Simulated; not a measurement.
# Zn4Pd2O8, a composed functional: a self-consistent calculation at fixed positions

Program: an electronic-structure code (development build), plane waves with its own PAW datasets. The cell matches entry 1541397 of the Crystallography Open Database, at 1.026 times its volume per atom.

## Input

Lengths are in Å, energies in eV and positions fractional. Keys for the starting density, mixing and convergence are left out.

```yaml
crystal:
  lattice:
    - [0.0, 4.29093758, 4.29093758]
    - [4.29093758, 0.0, 4.29093758]
    - [4.29093758, 4.29093758, 0.0]
  atoms:
    - { symbol: Zn, position: [0.5, 0.5, 0.5] }
    - { symbol: Zn, position: [0.0, 0.5, 0.5] }
    - { symbol: Zn, position: [0.5, 0.5, 0.0] }
    - { symbol: Zn, position: [0.5, 0.0, 0.5] }
    - { symbol: Pd, position: [0.875, 0.875, 0.875] }
    - { symbol: Pd, position: [0.125, 0.125, 0.125] }
    - { symbol: O, position: [0.25, 0.25, 0.25] }
    - { symbol: O, position: [0.25, 0.75, 0.75] }
    - { symbol: O, position: [0.25, 0.25, 0.75] }
    - { symbol: O, position: [0.75, 0.25, 0.75] }
    - { symbol: O, position: [0.75, 0.25, 0.25] }
    - { symbol: O, position: [0.75, 0.75, 0.75] }
    - { symbol: O, position: [0.25, 0.75, 0.25] }
    - { symbol: O, position: [0.75, 0.75, 0.25] }
kpoints:
  mp_grid: { grid: [4, 4, 4], shift: [0.0, 0.0, 0.0] }
magnetization:
  spin_polarized: false
scf:
  occupations: { method: cold, width: 0.0251 }
  lower_state_search: "off"
hamiltonian:
  pseudopotentials: { kind: paw }
  xc:
    exchange: { pbe: { weight: 1.0, kappa: 0.629, mu: 0.1776 } }
    correlation: pbe
basis:
  ecutwfc: 420
```

## Result

- Free energy: -31565.9206 eV per cell, -2254.7086 eV per atom (its zero depends on the PAW datasets)
- Energy extrapolated to zero smearing: -31565.9197 eV per cell
- Valence electrons: 132
- k-points at the start of the run: 8
- Spin: not polarised

Electrons near each atom are the smooth valence density's integral over a sphere (radii in Å: Zn 1.40, Pd 1.40, O 0.95). The spheres may overlap, only waves up to 11 Å⁻¹ are summed, and the values aren't ionic charges.

| Atom | Electrons |
|---|---|
| Zn 1 | 11.42 |
| Zn 2 | 11.42 |
| Zn 3 | 11.42 |
| Zn 4 | 11.42 |
| Pd 5 | 18.27 |
| Pd 6 | 18.27 |
| O 7 | 5.67 |
| O 8 | 5.67 |
| O 9 | 5.67 |
| O 10 | 5.67 |
| O 11 | 5.67 |
| O 12 | 5.67 |
| O 13 | 5.67 |
| O 14 | 5.67 |

Long-wave Fourier components of the smooth valence density, as its integral over the cell times exp(-iG·r), in electrons:

| h k l | d, Å | Re | Im |
|---|---|---|---|
| 0 0 1 | 4.955 | 0.63 | 0.00 |
| 0 1 0 | 4.955 | 0.63 | 0.00 |
| 1 0 0 | 4.955 | 0.63 | 0.00 |
| 1 1 1 | 4.955 | -0.63 | 0.00 |
| 0 1 -1 | 3.034 | 22.9 | 0.00 |
| 1 0 -1 | 3.034 | 22.9 | 0.00 |
| 1 1 2 | 3.034 | -22.9 | 0.00 |
| 1 2 1 | 3.034 | -22.9 | 0.00 |
| 1 -1 0 | 3.034 | 22.9 | 0.00 |
| 2 1 1 | 3.034 | -22.9 | 0.00 |
| 0 1 2 | 2.587 | -29.7 | 0.00 |
| 0 2 1 | 2.587 | -29.7 | 0.00 |
| 1 0 2 | 2.587 | -29.7 | 0.00 |
| 1 1 -1 | 2.587 | 29.7 | 0.00 |

This state isn't known to be the ground state.
